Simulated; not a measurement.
# N8B4Li12, PBE: a self-consistent calculation at fixed positions

Program: an electronic-structure code (development build), plane waves with its own PAW datasets. The cell is strained, with displaced atoms. It was generated, and needn't be a real material.

## Input

Lengths are in Å, energies in eV and positions fractional. Keys for the starting density, mixing and convergence are left out.

```yaml
crystal:
  lattice:
    - [9.367385, 0.06219, -0.141784]
    - [0.031095, 4.59085, -0.033646]
    - [-0.080292, -0.038107, 5.294887]
  atoms:
    - { symbol: "N", position: [0.110175, 0.194605, 0.983008] }
    - { symbol: "N", position: [0.598545, 0.19541, 0.998807] }
    - { symbol: "N", position: [0.120823, 0.704689, 0.502528] }
    - { symbol: "N", position: [0.637509, 0.731597, 0.502171] }
    - { symbol: "N", position: [0.401937, 0.792869, 0.004767] }
    - { symbol: "N", position: [0.886364, 0.794635, 0.008298] }
    - { symbol: "N", position: [0.36071, 0.312327, 0.500159] }
    - { symbol: "N", position: [0.846638, 0.271678, 0.502386] }
    - { symbol: B, position: [0.011671, 0.040896, 0.022092] }
    - { symbol: B, position: [0.498192, 0.990029, 0.010935] }
    - { symbol: B, position: [0.248967, 0.511217, 0.507903] }
    - { symbol: B, position: [0.731369, 0.495174, 0.503107] }
    - { symbol: Li, position: [0.003922, 0.000406, 0.503818] }
    - { symbol: Li, position: [0.49505, 0.984905, 0.505337] }
    - { symbol: Li, position: [0.24215, 0.501357, 0.994584] }
    - { symbol: Li, position: [0.748091, 0.487063, 0.020076] }
    - { symbol: Li, position: [0.987987, 0.539961, 0.260793] }
    - { symbol: Li, position: [0.493868, 0.524057, 0.24627] }
    - { symbol: Li, position: [0.99474, 0.502604, 0.705774] }
    - { symbol: Li, position: [0.505461, 0.50016, 0.754216] }
    - { symbol: Li, position: [0.242876, 0.002501, 0.220362] }
    - { symbol: Li, position: [0.741804, 0.015092, 0.246237] }
    - { symbol: Li, position: [0.2513, 0.998048, 0.721199] }
    - { symbol: Li, position: [0.729877, 0.996125, 0.761919] }
kpoints:
  mp_grid: { grid: [2, 4, 4], shift: [0.5, 0.5, 0.5] }
magnetization:
  spin_polarized: false
scf:
  occupations: { method: fermi_dirac }
  lower_state_search: "off"
hamiltonian:
  pseudopotentials: { kind: paw }
  xc: pbe
basis:
  ecutwfc: 420
```

## Result

- Free energy: -6168.3377 eV per cell, -257.0141 eV per atom (its zero depends on the PAW datasets)
- Energy extrapolated to zero smearing: -6168.3377 eV per cell
- Valence electrons: 88
- k-points at the start of the run: 16
- Spin: not polarised

Electrons near each atom are the smooth valence density's integral over a sphere (radii in Å: N 1.02, B 1.15, Li 1.40). The spheres may overlap, only waves up to 11 Å⁻¹ are summed, and the values aren't ionic charges.

| Atom | Electrons |
|---|---|
| N 1 | 5.33 |
| N 2 | 5.15 |
| N 3 | 5.03 |
| N 4 | 5.10 |
| N 5 | 5.21 |
| N 6 | 4.81 |
| N 7 | 5.05 |
| N 8 | 4.96 |
| B 9 | 4.25 |
| B 10 | 4.64 |
| B 11 | 3.85 |
| B 12 | 3.83 |
| Li 13 | 3.76 |
| Li 14 | 3.66 |
| Li 15 | 3.26 |
| Li 16 | 3.27 |
| Li 17 | 3.47 |
| Li 18 | 3.43 |
| Li 19 | 3.46 |
| Li 20 | 3.37 |
| Li 21 | 3.27 |
| Li 22 | 3.49 |
| Li 23 | 3.18 |
| Li 24 | 3.47 |

Long-wave Fourier components of the smooth valence density, as its integral over the cell times exp(-iG·r), in electrons:

| h k l | d, Å | Re | Im |
|---|---|---|---|
| 1 0 0 | 9.364 | -1.06 | 0.70 |
| 0 0 1 | 5.293 | -0.44 | -0.13 |
| 2 0 0 | 4.682 | 1.76 | -1.68 |
| 1 0 -1 | 4.668 | -1.85 | -0.15 |
| 0 1 0 | 4.590 | 1.46 | 0.96 |
| 1 0 1 | 4.549 | -0.46 | -0.56 |
| 1 1 0 | 4.143 | -0.13 | 0.59 |
| 1 -1 0 | 4.100 | -0.07 | 1.02 |
| 2 0 -1 | 3.560 | 2.42 | 0.21 |
| 0 1 -1 | 3.492 | 6.24 | -0.69 |
| 2 0 1 | 3.455 | 4.94 | -0.04 |
| 0 1 1 | 3.444 | 8.30 | -0.84 |
| 1 1 -1 | 3.305 | -0.52 | -1.00 |
| 2 1 0 | 3.299 | -0.67 | 0.66 |

This state isn't known to be the ground state.
